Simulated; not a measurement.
# CrZn11S12, r2SCAN: a self-consistent calculation at fixed positions

Program: an electronic-structure code (development build), plane waves with its own PAW datasets. The cell is a crystal's, with a point defect. It was generated, and needn't be a real material.

## Input

Lengths are in Å, energies in eV and positions fractional. Keys for the starting density, mixing and convergence are left out.

```yaml
crystal:
  lattice:
    - [0.0, 5.41072504, 5.41072504]
    - [5.41072504, 0.0, 5.41072504]
    - [8.11608756, 8.11608756, 0.0]
  atoms:
    - { symbol: Cr, position: [0.0, 0.0, 0.0], spin: 2.0 }
    - { symbol: Zn, position: [0.0, 0.0, 0.333333333] }
    - { symbol: Zn, position: [0.0, 0.0, 0.666666667] }
    - { symbol: Zn, position: [0.0, 0.5, 0.0] }
    - { symbol: Zn, position: [0.0, 0.5, 0.333333333] }
    - { symbol: Zn, position: [0.0, 0.5, 0.666666667] }
    - { symbol: Zn, position: [0.5, 0.0, 0.0] }
    - { symbol: Zn, position: [0.5, 0.0, 0.333333333] }
    - { symbol: Zn, position: [0.5, 0.0, 0.666666667] }
    - { symbol: Zn, position: [0.5, 0.5, 0.0] }
    - { symbol: Zn, position: [0.5, 0.5, 0.333333333] }
    - { symbol: Zn, position: [0.5, 0.5, 0.666666667] }
    - { symbol: S, position: [0.12760798, 0.12760798, 0.085071986] }
    - { symbol: S, position: [0.125, 0.125, 0.416666667] }
    - { symbol: S, position: [0.12760798, 0.12760798, 0.744784041] }
    - { symbol: S, position: [0.12760798, 0.617176061, 0.085071986] }
    - { symbol: S, position: [0.125, 0.625, 0.416666667] }
    - { symbol: S, position: [0.125, 0.625, 0.75] }
    - { symbol: S, position: [0.617176061, 0.12760798, 0.085071986] }
    - { symbol: S, position: [0.625, 0.125, 0.416666667] }
    - { symbol: S, position: [0.625, 0.125, 0.75] }
    - { symbol: S, position: [0.625, 0.625, 0.083333333] }
    - { symbol: S, position: [0.625, 0.625, 0.416666667] }
    - { symbol: S, position: [0.625, 0.625, 0.75] }
kpoints:
  mp_grid: { grid: [3, 3, 2], shift: [0.0, 0.0, 0.5] }
magnetization:
  spin_polarized: true
scf:
  occupations: { method: fermi_dirac, width: 0.0214 }
hamiltonian:
  pseudopotentials: { kind: paw }
  xc: r2scan
basis:
  ecutwfc: 500
total_charge: 2
```

## Result

- Free energy: -50869.2936 eV per cell, -2119.5539 eV per atom (its zero depends on the PAW datasets)
- Energy extrapolated to zero smearing: -50869.2881 eV per cell
- Valence electrons: 216
- k-points at the start of the run: 6
- Spin: collinear

Electrons near each atom are the smooth valence density's integral over a sphere (radii in Å: Cr 1.40, Zn 1.40, S 1.32). The spheres may overlap, only waves up to 11 Å⁻¹ are summed, and the values aren't ionic charges. The spin moments are the program's own, from other spheres that don't overlap.

| Atom | Electrons | Spin moment, μB |
|---|---|---|
| Cr 1 | 13.01 | 2.78 |
| Zn 2 | 11.40 | -0.01 |
| Zn 3 | 11.39 | -0.01 |
| Zn 4 | 11.41 | 0.00 |
| Zn 5 | 11.40 | 0.00 |
| Zn 6 | 11.40 | 0.00 |
| Zn 7 | 11.41 | 0.00 |
| Zn 8 | 11.40 | 0.00 |
| Zn 9 | 11.40 | 0.00 |
| Zn 10 | 11.41 | 0.00 |
| Zn 11 | 11.39 | 0.00 |
| Zn 12 | 11.39 | 0.00 |
| S 13 | 5.41 | -0.11 |
| S 14 | 5.40 | -0.04 |
| S 15 | 5.41 | -0.10 |
| S 16 | 5.42 | -0.10 |
| S 17 | 5.41 | -0.02 |
| S 18 | 5.42 | -0.01 |
| S 19 | 5.42 | -0.10 |
| S 20 | 5.41 | -0.02 |
| S 21 | 5.42 | -0.01 |
| S 22 | 5.43 | -0.01 |
| S 23 | 5.41 | -0.01 |
| S 24 | 5.42 | -0.01 |

Long-wave Fourier components of the smooth valence density, as its integral over the cell times exp(-iG·r), in electrons:

| h k l | d, Å | Re | Im |
|---|---|---|---|
| 0 0 1 | 9.372 | 1.40 | -0.12 |
| 1 1 1 | 6.627 | 1.15 | 0.15 |
| 0 1 1 | 6.248 | 1.04 | -0.05 |
| 1 0 1 | 6.248 | 1.04 | -0.05 |
| 0 1 0 | 6.248 | 1.10 | -0.22 |
| 1 0 0 | 6.248 | 1.10 | -0.22 |
| 1 1 2 | 5.411 | 1.09 | 0.20 |
| 1 1 0 | 5.411 | 0.89 | 0.01 |
| 0 0 2 | 4.686 | 1.05 | -0.22 |
| 1 0 2 | 4.546 | 0.85 | -0.01 |
| 0 1 2 | 4.546 | 0.85 | -0.01 |
| 0 1 -1 | 4.546 | 1.10 | -0.10 |
| 1 0 -1 | 4.546 | 1.10 | -0.10 |
| 1 1 3 | 3.826 | 1.17 | 0.00 |

This state isn't known to be the ground state.
